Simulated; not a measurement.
# Zr2Se2Ge2, PBE: a self-consistent calculation at fixed positions

Program: an electronic-structure code (development build), plane waves with its own PAW datasets. The cell is strained, with displaced atoms. It was generated, and needn't be a real material.

## Input

Lengths are in Å, energies in eV and positions fractional. Keys for the starting density, mixing and convergence are left out.

```yaml
crystal:
  lattice:
    - [3.720946, -0.041383, 0.033449]
    - [-0.041383, 3.798341, -0.001902]
    - [0.074652, -0.004245, 8.333539]
  atoms:
    - { symbol: Zr, position: [0.027052, 0.460588, 0.28127] }
    - { symbol: Zr, position: [0.43607, 0.020967, 0.745455] }
    - { symbol: Se, position: [0.998144, 0.562824, 0.622052] }
    - { symbol: Se, position: [0.525822, 0.074747, 0.377838] }
    - { symbol: Ge, position: [0.019762, 0.103337, 0.993555] }
    - { symbol: Ge, position: [0.553279, 0.54672, 0.002732] }
kpoints:
  mp_grid: { grid: [5, 5, 2], shift: [0.0, 0.0, 0.5] }
magnetization:
  spin_polarized: false
scf:
  occupations: { method: fermi_dirac }
  lower_state_search: "off"
hamiltonian:
  pseudopotentials: { kind: paw }
  xc: pbe
basis:
  ecutwfc: 420
```

## Result

- Free energy: -27900.6586 eV per cell, -4650.1098 eV per atom (its zero depends on the PAW datasets)
- Energy extrapolated to zero smearing: -27900.6316 eV per cell
- Valence electrons: 84
- k-points at the start of the run: 25
- Spin: not polarised

Electrons near each atom are the smooth valence density's integral over a sphere (radii in Å: Zr 1.40, Se 1.40, Ge 1.40). The spheres may overlap, only waves up to 11 Å⁻¹ are summed, and the values aren't ionic charges.

| Atom | Electrons |
|---|---|
| Zr 1 | 10.08 |
| Zr 2 | 10.06 |
| Se 3 | 15.17 |
| Se 4 | 15.29 |
| Ge 5 | 13.22 |
| Ge 6 | 13.13 |

Long-wave Fourier components of the smooth valence density, as its integral over the cell times exp(-iG·r), in electrons:

| h k l | d, Å | Re | Im |
|---|---|---|---|
| 0 0 1 | 8.332 | 2.29 | 0.50 |
| 0 0 2 | 4.166 | 8.12 | 3.13 |
| 0 1 0 | 3.798 | -1.96 | -7.15 |
| 1 0 0 | 3.720 | 1.14 | 0.19 |
| 0 1 -1 | 3.457 | 7.14 | -1.23 |
| 0 1 1 | 3.455 | -7.70 | -3.50 |
| 1 0 1 | 3.420 | 2.14 | 5.00 |
| 1 0 -1 | 3.374 | -3.62 | -3.21 |
| 0 1 -2 | 2.808 | -11.9 | -18.5 |
| 0 1 2 | 2.806 | 7.76 | 16.6 |
| 1 0 2 | 2.800 | -0.65 | -12.4 |
| 0 0 3 | 2.777 | 35.4 | -0.18 |
| 1 0 -2 | 2.750 | 1.57 | 22.0 |
| 1 -1 0 | 2.687 | -11.1 | -3.38 |

This state isn't known to be the ground state.
